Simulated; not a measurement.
# ZrCs2Cl6Br, r2SCAN: a self-consistent calculation at fixed positions

Program: an electronic-structure code (development build), plane waves with its own PAW datasets. The cell is a crystal's, with a point defect. It was generated, and needn't be a real material.

## Input

Lengths are in Å, energies in eV and positions fractional. Keys for the starting density, mixing and convergence are left out.

```yaml
crystal:
  lattice:
    - [-0.175977, 5.677231, 5.584076]
    - [5.293679, -0.074839, 5.482938]
    - [5.174986, 5.4574, 0.043853]
  atoms:
    - { symbol: Zr, position: [0.003942, 0.999019, 0.997458] }
    - { symbol: Cs, position: [0.232298, 0.250806, 0.298591] }
    - { symbol: Cs, position: [0.732424, 0.751028, 0.77957] }
    - { symbol: Cl, position: [0.736081, 0.237143, 0.251112] }
    - { symbol: Cl, position: [0.230476, 0.763191, 0.257381] }
    - { symbol: Cl, position: [0.237679, 0.762002, 0.752474] }
    - { symbol: Cl, position: [0.818494, 0.194772, 0.768853] }
    - { symbol: Cl, position: [0.197813, 0.248359, 0.793879] }
    - { symbol: Cl, position: [0.733073, 0.750055, 0.232173] }
    - { symbol: Br, position: [0.577036, 0.520242, 0.535424] }
kpoints:
  mp_grid: { grid: [3, 3, 3], shift: [0.0, 0.0, 0.5] }
magnetization:
  spin_polarized: false
scf:
  occupations: { method: fermi_dirac, width: 0.0287 }
  lower_state_search: "off"
hamiltonian:
  pseudopotentials: { kind: paw }
  xc: r2scan
basis:
  ecutwfc: 500
```

## Result

- Free energy: -24877.4075 eV per cell, -2487.7408 eV per atom (its zero depends on the PAW datasets)
- Energy extrapolated to zero smearing: -24877.3978 eV per cell
- Valence electrons: 79
- k-points at the start of the run: 14
- Spin: not polarised

Electrons near each atom are the smooth valence density's integral over a sphere (radii in Å: Zr 1.40, Cs 1.40, Cl 1.28, Br 1.40). The spheres may overlap, only waves up to 11 Å⁻¹ are summed, and the values aren't ionic charges.

| Atom | Electrons |
|---|---|
| Zr 1 | 9.82 |
| Cs 2 | 6.67 |
| Cs 3 | 6.67 |
| Cl 4 | 6.21 |
| Cl 5 | 6.19 |
| Cl 6 | 6.25 |
| Cl 7 | 6.33 |
| Cl 8 | 6.24 |
| Cl 9 | 6.25 |
| Br 10 | 6.14 |

Long-wave Fourier components of the smooth valence density, as its integral over the cell times exp(-iG·r), in electrons:

| h k l | d, Å | Re | Im |
|---|---|---|---|
| 1 0 0 | 6.513 | 9.19 | 2.17 |
| 0 1 0 | 6.358 | 7.56 | 1.13 |
| 1 1 1 | 6.237 | 7.83 | 3.77 |
| 0 0 1 | 6.176 | 6.03 | 1.33 |
| 1 0 1 | 5.597 | 13.3 | 3.11 |
| 1 1 0 | 5.510 | 13.3 | -6.37 |
| 0 1 1 | 5.316 | 13.2 | 1.21 |
| 2 1 1 | 3.978 | 9.56 | -4.09 |
| 1 -1 0 | 3.962 | 12.1 | 2.98 |
| 0 1 -1 | 3.877 | 11.6 | -0.16 |
| 1 0 -1 | 3.844 | 10.9 | -2.45 |
| 1 2 1 | 3.808 | 9.15 | -6.32 |
| 1 1 2 | 3.755 | 7.69 | -4.84 |
| 2 0 1 | 3.434 | 1.58 | 4.98 |

This state isn't known to be the ground state.
